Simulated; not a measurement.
# NdO6C3H3, PBE: a self-consistent calculation at fixed positions

Program: an electronic-structure code (development build), plane waves with its own PAW datasets. The cell is strained, with displaced atoms. It was generated, and needn't be a real material.

## Input

Lengths are in Å, energies in eV and positions fractional. Keys for the starting density, mixing and convergence are left out.

```yaml
crystal:
  lattice:
    - [5.315583, 3.075084, 1.404756]
    - [-5.347338, 3.134895, 1.393899]
    - [0.03592, -6.205409, 1.389014]
  atoms:
    - { symbol: Nd, position: [0.797305, 0.796256, 0.791855] }
    - { symbol: O, position: [0.210076, 0.225415, 0.466425] }
    - { symbol: O, position: [0.443102, 0.188714, 0.192537] }
    - { symbol: O, position: [0.205586, 0.458045, 0.21561] }
    - { symbol: O, position: [0.929427, 0.524321, 0.927453] }
    - { symbol: O, position: [0.918015, 0.917509, 0.505702] }
    - { symbol: O, position: [0.51173, 0.924066, 0.920498] }
    - { symbol: C, position: [0.195029, 0.653307, 0.195037] }
    - { symbol: C, position: [0.180469, 0.177404, 0.646687] }
    - { symbol: C, position: [0.632914, 0.172436, 0.184764] }
    - { symbol: H, position: [0.413624, 0.923149, 0.416659] }
    - { symbol: H, position: [0.40464, 0.402218, 0.915465] }
    - { symbol: H, position: [0.92295, 0.391948, 0.383967] }
kpoints:
  mp_grid: { grid: [5, 5, 5], shift: [0.0, 0.5, 0.5] }
magnetization:
  spin_polarized: false
scf:
  occupations: { method: fermi_dirac }
  lower_state_search: "off"
hamiltonian:
  pseudopotentials: { kind: paw }
  xc: pbe
basis:
  ecutwfc: 420
```

## Result

- Free energy: -11536.9448 eV per cell, -887.4573 eV per atom (its zero depends on the PAW datasets)
- Energy extrapolated to zero smearing: -11536.6246 eV per cell
- Valence electrons: 65
- k-points at the start of the run: 63
- Spin: not polarised

Electrons near each atom are the smooth valence density's integral over a sphere (radii in Å: Nd 1.40, O 0.95, C 1.06, H 0.66). The spheres may overlap, only waves up to 11 Å⁻¹ are summed, and the values aren't ionic charges.

| Atom | Electrons |
|---|---|
| Nd 1 | 11.31 |
| O 2 | 5.81 |
| O 3 | 5.97 |
| O 4 | 5.87 |
| O 5 | 5.94 |
| O 6 | 6.05 |
| O 7 | 6.03 |
| C 8 | 5.37 |
| C 9 | 5.55 |
| C 10 | 5.76 |
| H 11 | 0.95 |
| H 12 | 0.95 |
| H 13 | 0.85 |

Long-wave Fourier components of the smooth valence density, as the integral over the cell of the density times exp(-iG·r), in electrons:

| h k l | d, Å | Re | Im |
|---|---|---|---|
| 0 1 -1 | 5.390 | 9.09 | -0.03 |
| 1 0 -1 | 5.338 | 8.14 | -0.11 |
| 1 -1 0 | 5.331 | 8.16 | 0.32 |
| 0 1 0 | 3.817 | 4.37 | -0.51 |
| 1 0 0 | 3.816 | 3.85 | -1.89 |
| 0 0 1 | 3.816 | 3.76 | -1.08 |
| 1 1 -1 | 3.117 | -14.6 | 7.91 |
| 1 -1 1 | 3.112 | -14.8 | 7.93 |
| 1 1 -2 | 3.103 | -5.49 | -2.01 |
| 1 -2 1 | 3.099 | -6.64 | -1.29 |
| 1 -1 -1 | 3.094 | -15.6 | -10.5 |
| 2 -1 -1 | 3.070 | -7.63 | 1.65 |
| 0 2 -1 | 2.698 | 12.3 | -0.01 |
| 0 1 -2 | 2.696 | 12.0 | -0.88 |

This state isn't known to be the ground state. Spin polarisation was switched off, and a magnetic state may lie much lower.
